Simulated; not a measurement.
# F2Se4Al2, r2SCAN: a self-consistent calculation at fixed positions

Program: an electronic-structure code (development build), plane waves with its own PAW datasets. The cell is a known structure type with other elements put in, then strained and with its atoms displaced. It was generated, and needn't be a real material.

## Input

Lengths are in Å, energies in eV and positions fractional. Keys for the starting density, mixing and convergence are left out.

```yaml
crystal:
  lattice:
    - [-0.134525, -0.104807, 5.989024]
    - [3.642187, -3.779682, 2.97541]
    - [3.880354, 3.883323, -3.148347]
  atoms:
    - { symbol: F, position: [0.287304, 0.970947, 0.001325] }
    - { symbol: F, position: [0.703167, 0.034064, 0.974626] }
    - { symbol: Se, position: [0.704542, 0.5314, 0.88943] }
    - { symbol: Se, position: [0.203846, 0.137417, 0.502679] }
    - { symbol: Se, position: [0.282835, 0.538925, 0.115696] }
    - { symbol: Se, position: [0.825332, 0.871888, 0.510841] }
    - { symbol: Al, position: [0.754101, 0.502268, 0.490013] }
    - { symbol: Al, position: [0.257415, 0.524188, 0.495918] }
kpoints:
  mp_grid: { grid: [4, 4, 4], shift: [0.5, 0.5, 0.5] }
magnetization:
  spin_polarized: false
scf:
  occupations: { method: fermi_dirac }
  lower_state_search: "off"
hamiltonian:
  pseudopotentials: { kind: paw }
  xc: r2scan
basis:
  ecutwfc: 500
```

## Result

- Free energy: -24609.8301 eV per cell, -3076.2288 eV per atom (its zero depends on the PAW datasets)
- Energy extrapolated to zero smearing: -24609.6568 eV per cell
- Valence electrons: 84
- k-points at the start of the run: 32
- Spin: not polarised

Electrons near each atom are the smooth valence density's integral over a sphere (radii in Å: F 0.96, Se 1.40, Al 1.40). The spheres may overlap, only waves up to 11 Å⁻¹ are summed, and the values aren't ionic charges.

| Atom | Electrons |
|---|---|
| F 1 | 6.52 |
| F 2 | 6.52 |
| Se 3 | 14.72 |
| Se 4 | 14.82 |
| Se 5 | 14.79 |
| Se 6 | 14.90 |
| Al 7 | 2.06 |
| Al 8 | 2.07 |

Long-wave Fourier components of the smooth valence density, as its integral over the cell times exp(-iG·r), in electrons:

| h k l | d, Å | Re | Im |
|---|---|---|---|
| 0 0 1 | 5.399 | 3.13 | 1.66 |
| 0 1 0 | 5.258 | 1.41 | 5.57 |
| 1 0 -1 | 4.785 | 0.28 | 1.21 |
| 1 1 -1 | 4.770 | 1.13 | 0.93 |
| 1 0 0 | 4.613 | 0.05 | -1.27 |
| 1 1 0 | 4.581 | -5.22 | 0.15 |
| 0 1 -1 | 3.776 | -21.0 | 2.26 |
| 0 1 1 | 3.757 | -20.5 | 6.04 |
| 1 1 -2 | 3.030 | -29.2 | 3.16 |
| 1 0 -2 | 3.030 | 26.2 | 1.51 |
| 2 1 -1 | 2.991 | 30.7 | -5.76 |
| 1 -1 -1 | 2.940 | -33.6 | -2.27 |
| 1 2 -1 | 2.929 | 31.0 | -5.72 |
| 1 -1 0 | 2.903 | 19.7 | -0.26 |

This state isn't known to be the ground state.
